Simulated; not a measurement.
# KScF6Na, RPBE: a self-consistent calculation at fixed positions

Program: an electronic-structure code (development build), plane waves with its own PAW datasets. The cell is a crystal's, with a point defect. It was generated, and needn't be a real material.

## Input

Lengths are in Å, energies in eV and positions fractional. Keys for the starting density, mixing and convergence are left out.

```yaml
crystal:
  lattice:
    - [-0.08269, 4.425758, 4.41175]
    - [4.226262, 0.021567, 4.307493]
    - [4.26024, 4.355479, -0.012411]
  atoms:
    - { symbol: K, position: [0.246508, 0.245044, 0.25746] }
    - { symbol: Sc, position: [0.008127, 0.990987, 0.994584] }
    - { symbol: F, position: [0.766972, 0.229029, 0.226089] }
    - { symbol: F, position: [0.241706, 0.757568, 0.232983] }
    - { symbol: F, position: [0.235076, 0.770018, 0.758754] }
    - { symbol: F, position: [0.772996, 0.227014, 0.759145] }
    - { symbol: F, position: [0.231596, 0.24009, 0.753783] }
    - { symbol: F, position: [0.769404, 0.753674, 0.235362] }
    - { symbol: Na, position: [0.495605, 0.48802, 0.505403] }
kpoints:
  mp_grid: { grid: [4, 4, 4], shift: [0.5, 0.0, 0.5] }
magnetization:
  spin_polarized: false
scf:
  occupations: { method: fermi_dirac }
  lower_state_search: "off"
hamiltonian:
  pseudopotentials: { kind: paw }
  xc: rpbe
basis:
  ecutwfc: 420
```

## Result

- Free energy: -10044.1684 eV per cell, -1116.0187 eV per atom (its zero depends on the PAW datasets)
- Energy extrapolated to zero smearing: -10044.0252 eV per cell
- Valence electrons: 71
- k-points at the start of the run: 32
- Spin: not polarised

Electrons near each atom are the smooth valence density's integral over a sphere (radii in Å: K 1.40, Sc 1.40, F 0.96, Na 1.40). The spheres may overlap, only waves up to 11 Å⁻¹ are summed, and the values aren't ionic charges.

| Atom | Electrons |
|---|---|
| K 1 | 7.79 |
| Sc 2 | 10.07 |
| F 3 | 6.66 |
| F 4 | 6.66 |
| F 5 | 6.69 |
| F 6 | 6.64 |
| F 7 | 6.66 |
| F 8 | 6.64 |
| Na 9 | 8.38 |

Long-wave Fourier components of the smooth valence density, as its integral over the cell times exp(-iG·r), in electrons:

| h k l | d, Å | Re | Im |
|---|---|---|---|
| 1 0 0 | 5.114 | 4.97 | -7.66 |
| 0 0 1 | 5.006 | 3.46 | -6.18 |
| 1 1 1 | 4.984 | 4.75 | 6.81 |
| 0 1 0 | 4.953 | 4.31 | -6.85 |
| 1 0 1 | 4.379 | 21.7 | 1.17 |
| 1 1 0 | 4.364 | 21.7 | 0.24 |
| 0 1 1 | 4.283 | 21.7 | 2.10 |
| 2 1 1 | 3.124 | 7.67 | 0.84 |
| 1 0 -1 | 3.099 | 7.51 | 0.44 |
| 1 -1 0 | 3.079 | 7.60 | -0.18 |
| 0 1 -1 | 3.059 | 7.29 | 0.68 |
| 1 1 2 | 3.046 | 7.51 | -0.12 |
| 1 2 1 | 3.017 | 7.42 | 1.32 |
| 2 1 0 | 2.666 | -2.03 | 3.31 |

This state isn't known to be the ground state.
